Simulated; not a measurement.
# K4Pd2Cl8, a composed functional: a self-consistent calculation at fixed positions

Program: an electronic-structure code (development build), plane waves with its own PAW datasets. The cell is a slab in vacuum. It was generated, and needn't be a real material.

## Input

Lengths are in Å, energies in eV and positions fractional. Keys for the starting density, mixing and convergence are left out.

```yaml
crystal:
  lattice:
    - [7.244041, 0.0, 0.0]
    - [0.610812, -7.179341, 0.0]
    - [0.0, 0.0, 24.47834379]
  atoms:
    - { symbol: K, position: [0.044499, 0.476285, 0.65275429] }
    - { symbol: K, position: [0.974732, 0.473057, 0.45924956] }
    - { symbol: K, position: [0.504198, 0.04039, 0.4558839] }
    - { symbol: K, position: [0.514224, 0.928684, 0.65198535] }
    - { symbol: Pd, position: [0.009433, 0.989493, 0.36565412] }
    - { symbol: Pd, position: [0.009112, 0.000391, 0.55663108] }
    - { symbol: Cl, position: [0.778121, 0.23469, 0.34724572] }
    - { symbol: Cl, position: [0.25564, 0.782771, 0.54264571] }
    - { symbol: Cl, position: [0.225264, 0.789115, 0.37681958] }
    - { symbol: Cl, position: [0.780019, 0.206423, 0.56091248] }
    - { symbol: Cl, position: [0.215519, 0.205611, 0.36091002] }
    - { symbol: Cl, position: [0.808001, 0.764398, 0.55602305] }
    - { symbol: Cl, position: [0.7695, 0.792168, 0.36402505] }
    - { symbol: Cl, position: [0.23793, 0.212945, 0.55582063] }
kpoints:
  mp_grid: { grid: [3, 3, 1], shift: [0.5, 0.0, 0.0] }
magnetization:
  spin_polarized: false
scf:
  occupations: { method: fermi_dirac }
  lower_state_search: "off"
hamiltonian:
  pseudopotentials: { kind: paw }
  xc: { exchange: { rpw86: 0.28, slater: 0.72 }, correlation: pbesol }
efield:
  axis: 3
  dipole_correction: true
basis:
  ecutwfc: 420
```

## Result

- Free energy: -28131.3276 eV per cell, -2009.3805 eV per atom (its zero depends on the PAW datasets)
- Energy extrapolated to zero smearing: -28131.1651 eV per cell
- Valence electrons: 128
- k-points at the start of the run: 5
- Spin: not polarised

Electrons near each atom are the smooth valence density's integral over a sphere (radii in Å: K 1.40, Pd 1.40, Cl 1.28). The spheres may overlap, only waves up to 11 Å⁻¹ are summed, and the values aren't ionic charges.

| Atom | Electrons |
|---|---|
| K 1 | 7.77 |
| K 2 | 7.76 |
| K 3 | 7.78 |
| K 4 | 7.77 |
| Pd 5 | 17.60 |
| Pd 6 | 17.56 |
| Cl 7 | 6.10 |
| Cl 8 | 6.18 |
| Cl 9 | 6.35 |
| Cl 10 | 6.31 |
| Cl 11 | 6.18 |
| Cl 12 | 6.17 |
| Cl 13 | 6.13 |
| Cl 14 | 6.17 |

Long-wave Fourier components of the smooth valence density, as its integral over the cell times exp(-iG·r), in electrons:

| h k l | d, Å | Re | Im |
|---|---|---|---|
| 0 0 1 | 24.478 | -100 | -9.44 |
| 0 0 2 | 12.239 | 36.9 | 8.18 |
| 0 0 3 | 8.159 | 17.9 | 6.86 |
| 1 0 0 | 7.218 | 40.4 | -2.33 |
| 0 1 0 | 7.179 | 42.6 | 0.12 |
| 1 0 1 | 6.923 | -30.7 | -5.92 |
| 1 0 -1 | 6.923 | -33.4 | 10.7 |
| 0 1 1 | 6.889 | -36.1 | -9.71 |
| 0 1 -1 | 6.889 | -31.8 | 9.36 |
| 1 0 2 | 6.217 | 11.7 | 4.75 |
| 1 0 -2 | 6.217 | 13.0 | -9.00 |
| 0 1 2 | 6.193 | 14.7 | 8.21 |
| 0 1 -2 | 6.193 | 12.0 | -8.40 |
| 0 0 4 | 6.120 | -34.5 | -27.7 |

This state isn't known to be the ground state.
